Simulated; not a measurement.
# Si4Mo4Co4, PBE: a self-consistent calculation at fixed positions

Program: an electronic-structure code (development build), plane waves with its own PAW datasets. The cell is a known structure type with other elements put in, at an estimated volume. It was generated, and needn't be a real material.

## Input

Lengths are in Å, energies in eV and positions fractional. Keys for the starting density, mixing and convergence are left out.

```yaml
crystal:
  lattice:
    - [6.214848, 0.0, 0.0]
    - [0.0, 3.503463, 0.0]
    - [0.0, 0.0, 7.165341]
  atoms:
    - { symbol: Si, position: [0.77, 0.25, 0.59] }
    - { symbol: Si, position: [0.73, 0.75, 0.09] }
    - { symbol: Si, position: [0.27, 0.25, 0.91] }
    - { symbol: Si, position: [0.23, 0.75, 0.41] }
    - { symbol: Mo, position: [0.022, 0.25, 0.174] }
    - { symbol: Mo, position: [0.478, 0.75, 0.674] }
    - { symbol: Mo, position: [0.522, 0.25, 0.326] }
    - { symbol: Mo, position: [0.978, 0.75, 0.826] }
    - { symbol: Co, position: [0.148, 0.25, 0.566] }
    - { symbol: Co, position: [0.352, 0.75, 0.066] }
    - { symbol: Co, position: [0.648, 0.25, 0.934] }
    - { symbol: Co, position: [0.852, 0.75, 0.434] }
kpoints:
  mp_grid: { grid: [3, 5, 3], shift: [0.5, 0.5, 0.5] }
magnetization:
  spin_polarized: false
scf:
  occupations: { method: fermi_dirac }
  lower_state_search: "off"
hamiltonian:
  pseudopotentials: { kind: paw }
  xc: pbe
basis:
  ecutwfc: 420
```

## Result

- Free energy: -42876.3935 eV per cell, -3573.0328 eV per atom (its zero depends on the PAW datasets)
- Energy extrapolated to zero smearing: -42876.2284 eV per cell
- Valence electrons: 140
- k-points at the start of the run: 12
- Spin: not polarised

Electrons near each atom are the smooth valence density's integral over a sphere (radii in Å: Si 1.40, Mo 1.40, Co 1.39). The spheres may overlap, only waves up to 11 Å⁻¹ are summed, and the values aren't ionic charges.

| Atom | Electrons |
|---|---|
| Si 1 | 4.30 |
| Si 2 | 4.30 |
| Si 3 | 4.30 |
| Si 4 | 4.30 |
| Mo 5 | 12.62 |
| Mo 6 | 12.62 |
| Mo 7 | 12.62 |
| Mo 8 | 12.62 |
| Co 9 | 17.34 |
| Co 10 | 17.34 |
| Co 11 | 17.34 |
| Co 12 | 17.34 |

Long-wave Fourier components of the smooth valence density, as the integral over the cell of the density times exp(-iG·r), in electrons:

| h k l | d, Å | Re | Im |
|---|---|---|---|
| 1 0 1 | 4.695 | -14.0 | 0.00 |
| 1 0 -1 | 4.695 | -14.0 | 0.00 |
| 0 0 2 | 3.583 | 19.2 | 0.00 |
| 0 1 1 | 3.147 | -5.19 | 0.00 |
| 0 1 -1 | 3.147 | 5.19 | 0.00 |
| 2 0 0 | 3.107 | 11.2 | 0.00 |
| 1 0 2 | 3.104 | -29.7 | 0.00 |
| 1 0 -2 | 3.104 | 29.7 | 0.00 |
| 2 0 1 | 2.851 | 11.5 | 0.00 |
| 2 0 -1 | 2.851 | -11.5 | 0.00 |
| 1 1 1 | 2.808 | 30.9 | 0.00 |
| 1 1 -1 | 2.808 | 30.9 | 0.00 |
| 1 -1 1 | 2.808 | -30.9 | 0.00 |
| 1 -1 -1 | 2.808 | -30.9 | 0.00 |

This state isn't known to be the ground state. Spin polarisation was switched off, and a magnetic state may lie much lower.
